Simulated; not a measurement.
# Re2Pd6, BLYP: a self-consistent calculation at fixed positions

Program: an electronic-structure code (development build), plane waves with its own PAW datasets. The cell is a known structure type with other elements put in, then strained and with its atoms displaced. It was generated, and needn't be a real material.

## Input

Lengths are in Å, energies in eV and positions fractional. Keys for the starting density, mixing and convergence are left out.

```yaml
crystal:
  lattice:
    - [4.612258, -0.035801, 0.052764]
    - [-0.035801, 4.645113, 0.02282]
    - [0.052764, 0.02282, 4.695056]
  atoms:
    - { symbol: Re, position: [0.01426, 0.003073, 0.013165] }
    - { symbol: Re, position: [0.496635, 0.508177, 0.495111] }
    - { symbol: Pd, position: [0.253472, 0.990965, 0.496397] }
    - { symbol: Pd, position: [0.501676, 0.74907, 0.998698] }
    - { symbol: Pd, position: [0.75683, 0.999972, 0.502697] }
    - { symbol: Pd, position: [0.511256, 0.240279, 0.995564] }
    - { symbol: Pd, position: [0.99803, 0.485157, 0.753964] }
    - { symbol: Pd, position: [0.993204, 0.510961, 0.24765] }
kpoints:
  mp_grid: { grid: [4, 4, 4], shift: [0.5, 0.0, 0.0] }
magnetization:
  spin_polarized: false
scf:
  occupations: { method: fermi_dirac }
  lower_state_search: "off"
hamiltonian:
  pseudopotentials: { kind: paw }
  xc: blyp
basis:
  ecutwfc: 420
```

## Result

- Free energy: -63702.1018 eV per cell, -7962.7627 eV per atom (its zero depends on the PAW datasets)
- Energy extrapolated to zero smearing: -63701.9626 eV per cell
- Valence electrons: 138
- k-points at the start of the run: 32
- Spin: not polarised

Electrons near each atom are the smooth valence density's integral over a sphere (radii in Å: Re 1.40, Pd 1.40). The spheres may overlap, only waves up to 11 Å⁻¹ are summed, and the values aren't ionic charges.

| Atom | Electrons |
|---|---|
| Re 1 | 14.09 |
| Re 2 | 14.03 |
| Pd 3 | 18.17 |
| Pd 4 | 18.14 |
| Pd 5 | 18.14 |
| Pd 6 | 18.13 |
| Pd 7 | 18.08 |
| Pd 8 | 18.13 |

Long-wave Fourier components of the smooth valence density, as its integral over the cell times exp(-iG·r), in electrons:

| h k l | d, Å | Re | Im |
|---|---|---|---|
| 0 0 1 | 4.694 | 0.56 | -0.86 |
| 0 1 0 | 4.644 | 0.90 | 0.88 |
| 1 0 0 | 4.611 | 0.29 | 0.74 |
| 1 0 1 | 3.328 | -6.90 | -0.48 |
| 0 1 1 | 3.318 | -4.41 | -1.86 |
| 1 -1 0 | 3.298 | -8.69 | -0.22 |
| 0 1 -1 | 3.285 | -8.98 | -0.84 |
| 1 0 -1 | 3.252 | -6.48 | 1.28 |
| 1 1 0 | 3.247 | -5.85 | -2.22 |
| 1 -1 1 | 2.710 | -3.59 | -1.85 |
| 1 1 1 | 2.700 | -0.56 | -1.37 |
| 1 -1 -1 | 2.687 | 1.00 | -0.10 |
| 1 1 -1 | 2.642 | -1.91 | 0.17 |
| 0 0 2 | 2.347 | 30.1 | 0.33 |

This state isn't known to be the ground state.
